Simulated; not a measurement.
# H2O4In2, PBE: a self-consistent calculation at fixed positions

Program: an electronic-structure code (development build), plane waves with its own PAW datasets. The cell is strained, with displaced atoms. It was generated, and needn't be a real material.

## Input

Lengths are in Å, energies in eV and positions fractional. Keys for the starting density, mixing and convergence are left out.

```yaml
crystal:
  lattice:
    - [5.366897, 0.004216, -0.001148]
    - [0.003655, 4.415086, -0.152663]
    - [-0.000714, -0.109475, 3.296335]
  atoms:
    - { symbol: H, position: [0.522262, 0.214205, 0.98359] }
    - { symbol: H, position: [0.018371, 0.796019, 0.505726] }
    - { symbol: O, position: [0.647964, 0.020855, 0.00261] }
    - { symbol: O, position: [0.137142, 0.986116, 0.506185] }
    - { symbol: O, position: [0.363517, 0.477423, 0.004469] }
    - { symbol: O, position: [0.865618, 0.519583, 0.500699] }
    - { symbol: In, position: [0.00154, 0.264232, 0.011007] }
    - { symbol: In, position: [0.498771, 0.722791, 0.488956] }
kpoints:
  mp_grid: { grid: [4, 4, 6], shift: [0.5, 0.5, 0.0] }
magnetization:
  spin_polarized: false
scf:
  occupations: { method: fermi_dirac, width: 0.1344 }
  lower_state_search: "off"
hamiltonian:
  pseudopotentials: { kind: paw }
  xc: pbe
basis:
  ecutwfc: 420
```

## Result

- Free energy: -13497.8455 eV per cell, -1687.2307 eV per atom (its zero depends on the PAW datasets)
- Energy extrapolated to zero smearing: -13497.8455 eV per cell
- Valence electrons: 52
- k-points at the start of the run: 48
- Spin: not polarised

Electrons near each atom are the smooth valence density's integral over a sphere (radii in Å: H 0.66, O 0.95, In 1.40). The spheres may overlap, only waves up to 11 Å⁻¹ are summed, and the values aren't ionic charges.

| Atom | Electrons |
|---|---|
| H 1 | 0.86 |
| H 2 | 0.92 |
| O 3 | 5.80 |
| O 4 | 5.84 |
| O 5 | 5.75 |
| O 6 | 5.74 |
| In 7 | 11.73 |
| In 8 | 11.66 |

Long-wave Fourier components of the smooth valence density, as the integral over the cell of the density times exp(-iG·r), in electrons:

| h k l | d, Å | Re | Im |
|---|---|---|---|
| 1 0 0 | 5.367 | 0.36 | 0.05 |
| 0 1 0 | 4.408 | -2.18 | -0.45 |
| 1 1 0 | 3.409 | 0.92 | -13.6 |
| 1 -1 0 | 3.404 | 0.89 | 14.0 |
| 0 0 1 | 3.291 | -0.01 | -1.04 |
| 1 0 -1 | 2.806 | 2.03 | 0.08 |
| 1 0 1 | 2.805 | 2.15 | 0.52 |
| 0 1 -1 | 2.727 | 0.54 | -17.0 |
| 2 0 0 | 2.683 | 11.6 | -0.10 |
| 0 1 1 | 2.555 | 0.46 | -15.3 |
| 1 1 -1 | 2.432 | -0.93 | 11.7 |
| 1 -1 1 | 2.430 | -0.40 | 11.6 |
| 1 1 1 | 2.308 | -2.08 | 11.2 |
| 1 -1 -1 | 2.307 | -2.53 | 11.0 |

This state isn't known to be the ground state.
